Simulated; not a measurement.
# HgAs2O6, a composed functional: a self-consistent calculation at fixed positions

Program: an electronic-structure code (development build), plane waves with its own PAW datasets. The cell is strained, with displaced atoms. It was generated, and needn't be a real material.

## Input

Lengths are in Å, energies in eV and positions fractional. Keys for the starting density, mixing and convergence are left out.

```yaml
crystal:
  lattice:
    - [4.980681, 0.045693, -0.102742]
    - [-2.450769, 4.302082, 0.00776]
    - [-0.105604, -0.05176, 5.152841]
  atoms:
    - { symbol: Hg, position: [0.009288, 0.972762, 0.992469] }
    - { symbol: As, position: [0.353797, 0.642569, 0.497692] }
    - { symbol: As, position: [0.699214, 0.281948, 0.522947] }
    - { symbol: O, position: [0.43017, 0.006607, 0.299154] }
    - { symbol: O, position: [0.050966, 0.415609, 0.313494] }
    - { symbol: O, position: [0.600433, 0.572572, 0.286732] }
    - { symbol: O, position: [0.007116, 0.624265, 0.714392] }
    - { symbol: O, position: [0.638544, 0.998162, 0.689719] }
    - { symbol: O, position: [0.437807, 0.432539, 0.696733] }
kpoints:
  mp_grid: { grid: [4, 4, 4], shift: [0.0, 0.5, 0.5] }
magnetization:
  spin_polarized: false
scf:
  occupations: { method: fermi_dirac }
  lower_state_search: "off"
hamiltonian:
  pseudopotentials: { kind: paw }
  xc: { exchange: { rpbe: 0.55, b88: 0.45 }, correlation: lyp }
basis:
  ecutwfc: 420
```

## Result

- Free energy: -26961.7619 eV per cell, -2995.7513 eV per atom (its zero depends on the PAW datasets)
- Energy extrapolated to zero smearing: -26961.7609 eV per cell
- Valence electrons: 86
- k-points at the start of the run: 32
- Spin: not polarised

Electrons near each atom are the smooth valence density's integral over a sphere (radii in Å: Hg 1.40, As 1.40, O 0.95). The spheres may overlap, only waves up to 11 Å⁻¹ are summed, and the values aren't ionic charges.

| Atom | Electrons |
|---|---|
| Hg 1 | 18.26 |
| As 2 | 16.80 |
| As 3 | 16.47 |
| O 4 | 5.78 |
| O 5 | 5.89 |
| O 6 | 5.68 |
| O 7 | 5.69 |
| O 8 | 6.05 |
| O 9 | 5.87 |

Long-wave Fourier components of the smooth valence density, as the integral over the cell of the density times exp(-iG·r), in electrons:

| h k l | d, Å | Re | Im |
|---|---|---|---|
| 0 0 1 | 5.149 | -18.2 | 2.32 |
| 1 0 0 | 4.347 | -2.33 | 1.89 |
| 0 1 0 | 4.324 | -1.75 | 1.39 |
| 1 -1 0 | 4.281 | -2.67 | 2.92 |
| 1 0 -1 | 3.399 | 28.7 | -4.06 |
| 0 1 -1 | 3.344 | 23.7 | 3.78 |
| 1 -1 -1 | 3.334 | 25.0 | -9.07 |
| 0 1 1 | 3.280 | 22.7 | 5.41 |
| 1 -1 1 | 3.251 | 27.1 | -9.01 |
| 1 0 1 | 3.249 | 21.0 | -0.84 |
| 0 0 2 | 2.574 | 8.98 | -1.22 |
| 1 1 0 | 2.514 | 19.5 | 5.41 |
| 2 -1 0 | 2.489 | 15.2 | -10.4 |
| 1 -2 0 | 2.475 | 10.9 | -12.3 |

This state isn't known to be the ground state.
